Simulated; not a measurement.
# LaAl2Ru2, PBE0: a self-consistent calculation at fixed positions

Program: an electronic-structure code (development build), plane waves with its own PAW datasets. The cell is a crystal's, with a point defect. It was generated, and needn't be a real material.

## Input

Lengths are in Å, energies in eV and positions fractional. Keys for the starting density, mixing and convergence are left out.

```yaml
crystal:
  lattice:
    - [4.312512, 0.220888, 0.044649]
    - [0.220888, 4.217409, -0.007497]
    - [0.060034, -0.01008, 5.734549]
  atoms:
    - { symbol: La, position: [0.974802, 0.963102, 0.525983] }
    - { symbol: Al, position: [0.540547, 0.462868, 0.262515] }
    - { symbol: Al, position: [0.473195, 0.553743, 0.758195] }
    - { symbol: Ru, position: [0.063126, 0.492552, 0.043742] }
    - { symbol: Ru, position: [0.483748, 0.00496, 0.001374] }
kpoints:
  mp_grid: { grid: [3, 3, 2], shift: [0, 0, 0] }
magnetization:
  spin_polarized: false
scf:
  occupations: { method: fermi_dirac }
hamiltonian:
  pseudopotentials: { kind: paw }
  xc: pbe0
basis:
  ecutwfc: 420
```

## Result

The hybrid ran on the mesh above. Its free energy and density were then corrected to a 4×4×3 mesh, by adding the change that a PBE run showed between the two meshes.

- Free energy: -19089.5392 eV per cell, -3817.9078 eV per atom (its zero depends on the PAW datasets)
- Valence electrons: 49
- k-points at the start of the run: 10
- Spin: not polarised

Electrons near each atom are the smooth valence density's integral over a sphere (radii in Å: La 1.40, Al 1.40, Ru 1.40). The spheres may overlap, only waves up to 11 Å⁻¹ are summed, and the values aren't ionic charges.

| Atom | Electrons |
|---|---|
| La 1 | 8.13 |
| Al 2 | 2.40 |
| Al 3 | 2.43 |
| Ru 4 | 15.13 |
| Ru 5 | 15.13 |

Long-wave Fourier components of the smooth valence density, as its integral over the cell times exp(-iG·r), in electrons:

| h k l | d, Å | Re | Im |
|---|---|---|---|
| 0 0 1 | 5.734 | 19.3 | -2.58 |
| 1 0 0 | 4.294 | 2.73 | -4.94 |
| 0 1 0 | 4.200 | 3.53 | 0.66 |
| 1 0 1 | 3.473 | -6.87 | -7.87 |
| 1 0 -1 | 3.403 | -4.87 | -4.03 |
| 0 1 -1 | 3.397 | -3.34 | -5.49 |
| 0 1 1 | 3.380 | -4.93 | 1.75 |
| 1 1 0 | 3.171 | -14.5 | 4.33 |
| 0 0 2 | 2.867 | 19.5 | -5.96 |
| 1 -1 0 | 2.859 | -13.2 | 2.54 |
| 1 1 1 | 2.789 | -19.5 | 3.92 |
| 1 1 -1 | 2.761 | -20.7 | -1.74 |
| 1 -1 1 | 2.576 | -17.4 | 5.09 |
| 1 -1 -1 | 2.541 | -18.6 | 0.04 |

This state isn't known to be the ground state.
